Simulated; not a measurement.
# Zn6Ge3La2, r2SCAN: a self-consistent calculation at fixed positions

Program: an electronic-structure code (development build), plane waves with its own PAW datasets. The cell is strained, with displaced atoms. It was generated, and needn't be a real material.

## Input

Lengths are in Å, energies in eV and positions fractional. Keys for the starting density, mixing and convergence are left out.

```yaml
crystal:
  lattice:
    - [7.542728, -0.012864, 0.004629]
    - [-3.782505, 6.519156, 0.002472]
    - [0.002492, 0.002975, 4.094292]
  atoms:
    - { symbol: Zn, position: [0.187266, 0.005673, 0.98156] }
    - { symbol: Zn, position: [0.802464, 0.808505, 0.995553] }
    - { symbol: Zn, position: [0.003042, 0.185807, 0.987819] }
    - { symbol: Ge, position: [0.379434, 0.003557, 0.492994] }
    - { symbol: Ge, position: [0.621617, 0.614365, 0.5014] }
    - { symbol: Ge, position: [0.000437, 0.372389, 0.483435] }
    - { symbol: La, position: [0.322402, 0.66372, 0.987543] }
    - { symbol: La, position: [0.663052, 0.328678, 0.016054] }
    - { symbol: Zn, position: [0.71792, 0.006817, 0.528088] }
    - { symbol: Zn, position: [0.285074, 0.286615, 0.495662] }
    - { symbol: Zn, position: [0.000124, 0.710735, 0.492795] }
kpoints:
  mp_grid: { grid: [3, 3, 5], shift: [0.0, 0.5, 0.0] }
magnetization:
  spin_polarized: false
scf:
  occupations: { method: fermi_dirac }
  lower_state_search: "off"
hamiltonian:
  pseudopotentials: { kind: paw }
  xc: r2scan
basis:
  ecutwfc: 500
```

## Result

- Free energy: -45397.5044 eV per cell, -4127.0459 eV per atom (its zero depends on the PAW datasets)
- Energy extrapolated to zero smearing: -45397.4857 eV per cell
- Valence electrons: 136
- k-points at the start of the run: 23
- Spin: not polarised

Electrons near each atom are the smooth valence density's integral over a sphere (radii in Å: Zn 1.40, Ge 1.40, La 1.40). The spheres may overlap, only waves up to 11 Å⁻¹ are summed, and the values aren't ionic charges.

| Atom | Electrons |
|---|---|
| Zn 1 | 11.52 |
| Zn 2 | 11.50 |
| Zn 3 | 11.55 |
| Ge 4 | 13.23 |
| Ge 5 | 13.22 |
| Ge 6 | 13.26 |
| La 7 | 8.29 |
| La 8 | 8.30 |
| Zn 9 | 11.36 |
| Zn 10 | 11.40 |
| Zn 11 | 11.34 |

Long-wave Fourier components of the smooth valence density, as its integral over the cell times exp(-iG·r), in electrons:

| h k l | d, Å | Re | Im |
|---|---|---|---|
| 1 -1 0 | 6.537 | 11.5 | 0.00 |
| 1 0 0 | 6.518 | 11.1 | -0.27 |
| 0 1 0 | 6.513 | 10.8 | -2.02 |
| 0 0 1 | 4.094 | -21.5 | 1.44 |
| 2 -1 0 | 3.771 | -16.1 | 15.7 |
| 1 -2 0 | 3.768 | -17.1 | -13.1 |
| 1 1 0 | 3.757 | -16.3 | -14.2 |
| 1 -1 1 | 3.470 | 9.08 | 2.34 |
| 1 0 1 | 3.470 | 9.65 | -0.28 |
| 1 -1 -1 | 3.469 | 13.0 | -1.02 |
| 0 1 1 | 3.469 | 10.1 | 4.42 |
| 1 0 -1 | 3.464 | 11.0 | 0.17 |
| 0 1 -1 | 3.464 | 12.1 | -2.48 |
| 2 -2 0 | 3.268 | -3.79 | -0.29 |

This state isn't known to be the ground state.
